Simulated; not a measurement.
# Au4Ho2Si4, PBE: a self-consistent calculation at fixed positions

Program: an electronic-structure code (development build), plane waves with its own PAW datasets. The cell is a known structure type with other elements put in, at an estimated volume. It was generated, and needn't be a real material.

## Input

Lengths are in Å, energies in eV and positions fractional. Keys for the starting density, mixing and convergence are left out.

```yaml
crystal:
  lattice:
    - [0.0, 4.21572758, 0.0]
    - [8.43145517, 0.0, 0.0]
    - [2.10786329, 2.10786329, -5.06133573]
  atoms:
    - { symbol: Au, position: [0.75, 0.125, 0.5] }
    - { symbol: Au, position: [0.75, 0.625, 0.5] }
    - { symbol: Au, position: [0.25, 0.375, 0.5] }
    - { symbol: Au, position: [0.25, 0.875, 0.5] }
    - { symbol: Ho, position: [0.0, 0.0, 0.0], spin: 4.0 }
    - { symbol: Ho, position: [0.0, 0.5, 0.0], spin: -4.0 }
    - { symbol: Si, position: [0.375, 0.1875, 0.25] }
    - { symbol: Si, position: [0.375, 0.6875, 0.25] }
    - { symbol: Si, position: [0.625, 0.3125, 0.75] }
    - { symbol: Si, position: [0.625, 0.8125, 0.75] }
kpoints:
  mp_grid: { grid: [5, 3, 4], shift: [0.5, 0.0, 0.0] }
magnetization:
  spin_polarized: true
scf:
  occupations: { method: fermi_dirac }
hamiltonian:
  pseudopotentials: { kind: paw }
  xc: pbe
basis:
  ecutwfc: 420
```

## Result

- Free energy: -77784.0026 eV per cell, -7778.4003 eV per atom (its zero depends on the PAW datasets)
- Energy extrapolated to zero smearing: -77783.8848 eV per cell
- Valence electrons: 134
- k-points at the start of the run: 31
- Spin: collinear
- Total spin moment of the cell: about 0.0 μB

Electrons near each atom are the smooth valence density's integral over a sphere (radii in Å: Au 1.40, Ho 1.40, Si 1.40). The spheres may overlap, only waves up to 11 Å⁻¹ are summed, and the values aren't ionic charges. The spin moments are the program's own, from other spheres that don't overlap.

| Atom | Electrons | Spin moment, μB |
|---|---|---|
| Au 1 | 18.19 | 0.00 |
| Au 2 | 18.19 | 0.00 |
| Au 3 | 18.19 | 0.00 |
| Au 4 | 18.19 | 0.00 |
| Ho 5 | 18.85 | 3.52 |
| Ho 6 | 18.85 | -3.52 |
| Si 7 | 3.72 | 0.00 |
| Si 8 | 3.72 | 0.00 |
| Si 9 | 3.72 | 0.00 |
| Si 10 | 3.72 | 0.00 |

Long-wave Fourier components of the smooth valence density, as its integral over the cell times exp(-iG·r), in electrons:

| h k l | d, Å | Re | Im |
|---|---|---|---|
| 0 0 1 | 5.061 | -28.2 | 0.00 |
| 0 2 0 | 3.892 | 26.1 | 0.00 |
| 1 0 1 | 3.892 | 26.1 | 0.00 |
| 1 0 0 | 3.892 | 26.1 | 0.00 |
| 0 2 1 | 3.892 | 26.1 | 0.00 |
| 1 2 1 | 2.981 | -15.5 | 0.00 |
| 1 -2 0 | 2.981 | -15.5 | 0.00 |
| 0 2 -1 | 2.634 | 26.4 | 0.00 |
| 1 0 2 | 2.634 | 26.4 | 0.00 |
| 1 0 -1 | 2.634 | 26.4 | 0.00 |
| 0 2 2 | 2.634 | 26.4 | 0.00 |
| 1 2 0 | 2.569 | 64.0 | 0.00 |
| 1 -2 1 | 2.569 | 64.0 | 0.00 |
| 1 2 2 | 2.569 | 64.0 | 0.00 |

This state isn't known to be the ground state. An open f shell has many self-consistent states, and a run often ends in a higher one.
